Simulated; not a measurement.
# Zn4Pd2O8, r2SCAN +U: a self-consistent calculation at fixed positions

Program: an electronic-structure code (development build), plane waves with its own PAW datasets. The cell is strained, with displaced atoms. It was generated, and needn't be a real material.

## Input

Lengths are in Å, energies in eV and positions fractional. Keys for the starting density, mixing and convergence are left out.

```yaml
crystal:
  lattice:
    - [0.002658, 4.280571, 4.14087]
    - [4.257948, -0.001282, 4.14481]
    - [4.359295, 4.385858, -0.102629]
  atoms:
    - { symbol: Zn, position: [0.519498, 0.50095, 0.472914] }
    - { symbol: Zn, position: [0.976657, 0.495462, 0.553749] }
    - { symbol: Zn, position: [0.514736, 0.49814, 0.009089] }
    - { symbol: Zn, position: [0.537151, 0.008132, 0.463874] }
    - { symbol: Pd, position: [0.909913, 0.862342, 0.891994] }
    - { symbol: Pd, position: [0.134965, 0.09666, 0.148541] }
    - { symbol: O, position: [0.263043, 0.271362, 0.242794] }
    - { symbol: O, position: [0.253002, 0.760042, 0.71371] }
    - { symbol: O, position: [0.267588, 0.26769, 0.753148] }
    - { symbol: O, position: [0.776874, 0.257364, 0.756786] }
    - { symbol: O, position: [0.728195, 0.29648, 0.263202] }
    - { symbol: O, position: [0.778558, 0.738992, 0.753745] }
    - { symbol: O, position: [0.232549, 0.76093, 0.248854] }
    - { symbol: O, position: [0.731524, 0.759987, 0.278954] }
kpoints:
  mp_grid: { grid: [4, 4, 4], shift: [0.0, 0.5, 0.0] }
magnetization:
  spin_polarized: false
scf:
  occupations: { method: methfessel_paxton, width: 0.2977 }
  lower_state_search: "off"
hamiltonian:
  pseudopotentials: { kind: paw }
  xc: r2scan
  hubbard: { projectors: atomic, sites: [{ species: Pd, l: d, u_eff: 3.86 }] }
basis:
  ecutwfc: 500
```

## Result

- Free energy: -31806.4097 eV per cell, -2271.8864 eV per atom (its zero depends on the PAW datasets)
- Energy extrapolated to zero smearing: -31806.4158 eV per cell
- Valence electrons: 132
- k-points at the start of the run: 32
- Spin: not polarised

Electrons near each atom are the smooth valence density's integral over a sphere (radii in Å: Zn 1.40, Pd 1.40, O 0.95). The spheres may overlap, only waves up to 11 Å⁻¹ are summed, and the values aren't ionic charges.

| Atom | Electrons |
|---|---|
| Zn 1 | 11.99 |
| Zn 2 | 11.88 |
| Zn 3 | 11.50 |
| Zn 4 | 11.60 |
| Pd 5 | 18.15 |
| Pd 6 | 18.23 |
| O 7 | 5.63 |
| O 8 | 5.73 |
| O 9 | 5.59 |
| O 10 | 5.69 |
| O 11 | 5.76 |
| O 12 | 5.68 |
| O 13 | 5.85 |
| O 14 | 5.72 |

Eigenvalues of the Hubbard occupation matrices (for one spin):

- Pd 5 4d: 0.72 0.83 0.91 0.99 0.99
- Pd 6 4d: 0.74 0.83 0.90 0.99 0.99

Long-wave Fourier components of the smooth valence density, as its integral over the cell times exp(-iG·r), in electrons:

| h k l | d, Å | Re | Im |
|---|---|---|---|
| 0 0 1 | 5.058 | -0.81 | -3.82 |
| 0 1 0 | 4.902 | -0.93 | 2.07 |
| 1 1 1 | 4.897 | 0.76 | -1.43 |
| 1 0 0 | 4.896 | 2.29 | 2.81 |
| 1 0 1 | 4.332 | 1.97 | 5.38 |
| 0 1 1 | 4.306 | 0.59 | -4.07 |
| 1 1 0 | 4.192 | 3.93 | -0.60 |
| 1 1 2 | 3.091 | -21.1 | 5.92 |
| 0 1 -1 | 3.050 | 21.6 | 6.76 |
| 1 0 -1 | 3.038 | 22.9 | -12.4 |
| 1 -1 0 | 3.018 | 22.6 | -9.92 |
| 2 1 1 | 2.976 | -20.5 | 10.1 |
| 1 2 1 | 2.970 | -21.8 | 2.99 |
| 1 0 2 | 2.644 | -33.8 | -0.55 |

This state isn't known to be the ground state.
